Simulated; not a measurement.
# Ni2Gd2, PBE +U: a self-consistent calculation at fixed positions

Program: an electronic-structure code (development build), plane waves with its own PAW datasets. The cell matches entry 1523164 of the Crystallography Open Database, at 1.028 times its volume per atom.

## Input

Lengths are in Å, energies in eV and positions fractional. Keys for the starting density, mixing and convergence are left out.

```yaml
crystal:
  lattice:
    - [1.89941101, 5.21227852, 0.0]
    - [1.89941101, -5.21227852, 0.0]
    - [0.0, 0.0, -4.28124416]
  atoms:
    - { symbol: Ni, position: [0.4295, 0.5705, 0.75], spin: 2.0 }
    - { symbol: Ni, position: [0.5705, 0.4295, 0.25], spin: 2.0 }
    - { symbol: Gd, position: [0.1402, 0.8598, 0.75], spin: 7.0 }
    - { symbol: Gd, position: [0.8598, 0.1402, 0.25], spin: 7.0 }
kpoints:
  mp_grid: { grid: [5, 5, 4], shift: [0.0, 0.0, 0.5] }
magnetization:
  spin_polarized: true
scf:
  occupations: { method: gaussian, width: 0.0367 }
hamiltonian:
  pseudopotentials: { kind: paw }
  xc: pbe
  hubbard:
    projectors: all-electron-ortho-atomic
    sites:
      - { species: Gd, l: f, u_eff: 2.57 }
      - { species: Ni, l: d, u_eff: 6.25 }
basis:
  ecutwfc: 420
```

## Result

- Free energy: -30339.7736 eV per cell, -7584.9434 eV per atom (its zero depends on the PAW datasets)
- Energy extrapolated to zero smearing: -30339.7722 eV per cell
- Valence electrons: 72
- k-points at the start of the run: 50 (the crystal's symmetry wasn't imposed)
- Spin: collinear
- Total spin moment of the cell: about 13.6 μB

Electrons near each atom are the smooth valence density's integral over a sphere (radii in Å: Ni 1.38, Gd 1.40). The spheres may overlap, only waves up to 11 Å⁻¹ are summed, and the values aren't ionic charges. The spin moments are the program's own, from other spheres that don't overlap.

| Atom | Electrons | Spin moment, μB |
|---|---|---|
| Ni 1 | 17.58 | -0.90 |
| Ni 2 | 17.58 | -0.90 |
| Gd 3 | 15.70 | 7.21 |
| Gd 4 | 15.70 | 7.21 |

Long-wave Fourier components of the smooth valence density, as its integral over the cell times exp(-iG·r), in electrons:

| h k l | d, Å | Re | Im |
|---|---|---|---|
| 1 -1 0 | 5.212 | 15.1 | 0.00 |
| 0 1 0 | 3.569 | -11.4 | 0.00 |
| 1 0 0 | 3.569 | -11.4 | 0.00 |
| 0 1 1 | 2.741 | -25.8 | 0.00 |
| 0 1 -1 | 2.741 | 25.8 | 0.00 |
| 1 0 1 | 2.741 | 25.8 | 0.00 |
| 1 0 -1 | 2.741 | -25.8 | 0.00 |
| 2 -2 0 | 2.606 | -22.0 | 0.00 |
| 1 -2 0 | 2.564 | -21.7 | 0.00 |
| 2 -1 0 | 2.564 | -21.7 | 0.00 |
| 2 -2 1 | 2.226 | -27.8 | 0.00 |
| 2 -2 -1 | 2.226 | 27.8 | 0.00 |
| 1 -2 1 | 2.200 | 29.0 | 0.00 |
| 1 -2 -1 | 2.200 | -29.0 | 0.00 |

This state isn't known to be the ground state.
